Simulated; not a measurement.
# Te2Tm2, r2SCAN +U: a self-consistent calculation at fixed positions

Program: an electronic-structure code (development build), plane waves with its own PAW datasets. The cell matches entry 1540127 of the Crystallography Open Database, at 0.985 times its volume per atom.

## Input

Lengths are in Å, energies in eV and positions fractional. Keys for the starting density, mixing and convergence are left out.

```yaml
crystal:
  lattice:
    - [3.00893144, 3.00893144, 6.01786288]
    - [6.01786288, 3.00893144, 3.00893144]
    - [3.00893144, 6.01786288, 3.00893144]
  atoms:
    - { symbol: Te, position: [0.0, 0.0, 0.0] }
    - { symbol: Te, position: [0.5, 0.5, 0.5] }
    - { symbol: Tm, position: [0.25, 0.25, 0.25], spin: 2.0 }
    - { symbol: Tm, position: [0.75, 0.75, 0.75], spin: 2.0 }
kpoints:
  mp_grid: { grid: [5, 5, 5], shift: [0.0, 0.0, 0.0] }
magnetization:
  spin_polarized: true
scf:
  occupations: { method: fermi_dirac }
hamiltonian:
  pseudopotentials: { kind: paw }
  xc: r2scan
  hubbard:
    projectors: all-electron-ortho-atomic
    sites: [{ species: Tm, l: f, u_eff: 3.8 }]
basis:
  ecutwfc: 500
```

## Result

- Free energy: -39841.3596 eV per cell, -9960.3399 eV per atom (its zero depends on the PAW datasets)
- Energy extrapolated to zero smearing: -39841.3242 eV per cell
- Valence electrons: 78
- k-points at the start of the run: 19
- Spin: collinear
- Total spin moment of the cell: about 2.2 μB

Electrons near each atom are the smooth valence density's integral over a sphere (radii in Å: Te 1.40, Tm 1.40). The spheres may overlap, only waves up to 11 Å⁻¹ are summed, and the values aren't ionic charges. The spin moments are the program's own, from other spheres that don't overlap.

| Atom | Electrons | Spin moment, μB |
|---|---|---|
| Te 1 | 14.39 | 0.00 |
| Te 2 | 14.39 | 0.00 |
| Tm 3 | 21.00 | 1.13 |
| Tm 4 | 21.00 | 1.13 |

Long-wave Fourier components of the smooth valence density, as its integral over the cell times exp(-iG·r), in electrons:

| h k l | d, Å | Re | Im |
|---|---|---|---|
| 0 1 1 | 3.474 | -12.9 | 0.00 |
| 1 0 1 | 3.474 | -12.9 | 0.00 |
| 1 1 0 | 3.474 | -12.9 | 0.00 |
| 2 2 2 | 3.474 | -12.9 | 0.00 |
| 1 1 2 | 3.009 | 50.7 | 0.00 |
| 2 1 1 | 3.009 | 50.7 | 0.00 |
| 1 2 1 | 3.009 | 50.7 | 0.00 |
| 3 2 3 | 2.128 | 37.7 | 0.00 |
| 3 3 2 | 2.128 | 37.7 | 0.00 |
| 1 0 -1 | 2.128 | 37.7 | 0.00 |
| 1 -1 0 | 2.128 | 37.7 | 0.00 |
| 0 1 -1 | 2.128 | 37.7 | 0.00 |
| 2 3 3 | 2.128 | 37.7 | 0.00 |
| 2 0 0 | 1.815 | -10.9 | 0.00 |

This state isn't known to be the ground state. An open f shell has many self-consistent states, and a run often ends in a higher one.
